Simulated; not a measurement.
# Y2O3Co, PBEsol: a self-consistent calculation at fixed positions

Program: an electronic-structure code (development build), plane waves with its own PAW datasets. The cell is a known structure type with other elements put in, at an estimated volume. It was generated, and needn't be a real material.

## Input

Lengths are in Å, energies in eV and positions fractional. Keys for the starting density, mixing and convergence are left out.

```yaml
crystal:
  lattice:
    - [2.39276989, 2.45149684, 0.0]
    - [2.39276989, -2.45149684, 0.0]
    - [1.51429849, 0.0, -10.70701939]
  atoms:
    - { symbol: "Y", position: [0.433, 0.433, 0.728] }
    - { symbol: "Y", position: [0.567, 0.567, 0.272] }
    - { symbol: O, position: [0.0, 0.0, 0.657] }
    - { symbol: O, position: [0.0, 0.0, 0.343] }
    - { symbol: Co, position: [0.0, 0.0, 0.5] }
    - { symbol: O, position: [0.5, 0.5, 0.5] }
kpoints:
  mp_grid: { grid: [5, 5, 2], shift: [0.0, 0.0, 0.0] }
magnetization:
  spin_polarized: false
scf:
  occupations: { method: fermi_dirac }
  lower_state_search: "off"
hamiltonian:
  pseudopotentials: { kind: paw }
  xc: pbesol
basis:
  ecutwfc: 420
```

## Result

- Free energy: -14366.5416 eV per cell, -2394.4236 eV per atom (its zero depends on the PAW datasets)
- Energy extrapolated to zero smearing: -14366.4311 eV per cell
- Valence electrons: 57
- k-points at the start of the run: 18
- Spin: not polarised

Electrons near each atom are the smooth valence density's integral over a sphere (radii in Å: Y 1.40, O 0.95, Co 1.39). The spheres may overlap, only waves up to 11 Å⁻¹ are summed, and the values aren't ionic charges.

| Atom | Electrons |
|---|---|
| Y 1 | 8.79 |
| Y 2 | 8.79 |
| O 3 | 5.71 |
| O 4 | 5.71 |
| Co 5 | 17.71 |
| O 6 | 5.47 |

Long-wave Fourier components of the smooth valence density, as its integral over the cell times exp(-iG·r), in electrons:

| h k l | d, Å | Re | Im |
|---|---|---|---|
| 0 0 1 | 10.707 | -31.7 | 0.00 |
| 0 0 2 | 5.354 | 0.77 | 0.00 |
| 0 0 3 | 3.569 | -3.48 | 0.00 |
| 1 0 0 | 3.407 | 7.33 | 0.00 |
| 0 1 0 | 3.407 | 7.33 | 0.00 |
| 1 0 1 | 3.346 | -7.42 | 0.00 |
| 0 1 1 | 3.346 | -7.42 | 0.00 |
| 1 0 -1 | 3.156 | -16.3 | 0.00 |
| 0 1 -1 | 3.156 | -16.3 | 0.00 |
| 1 0 2 | 3.015 | 12.5 | 0.00 |
| 0 1 2 | 3.015 | 12.5 | 0.00 |
| 0 1 -2 | 2.752 | 13.9 | 0.00 |
| 1 0 -2 | 2.752 | 13.9 | 0.00 |
| 0 0 4 | 2.677 | 18.3 | 0.00 |

This state isn't known to be the ground state.
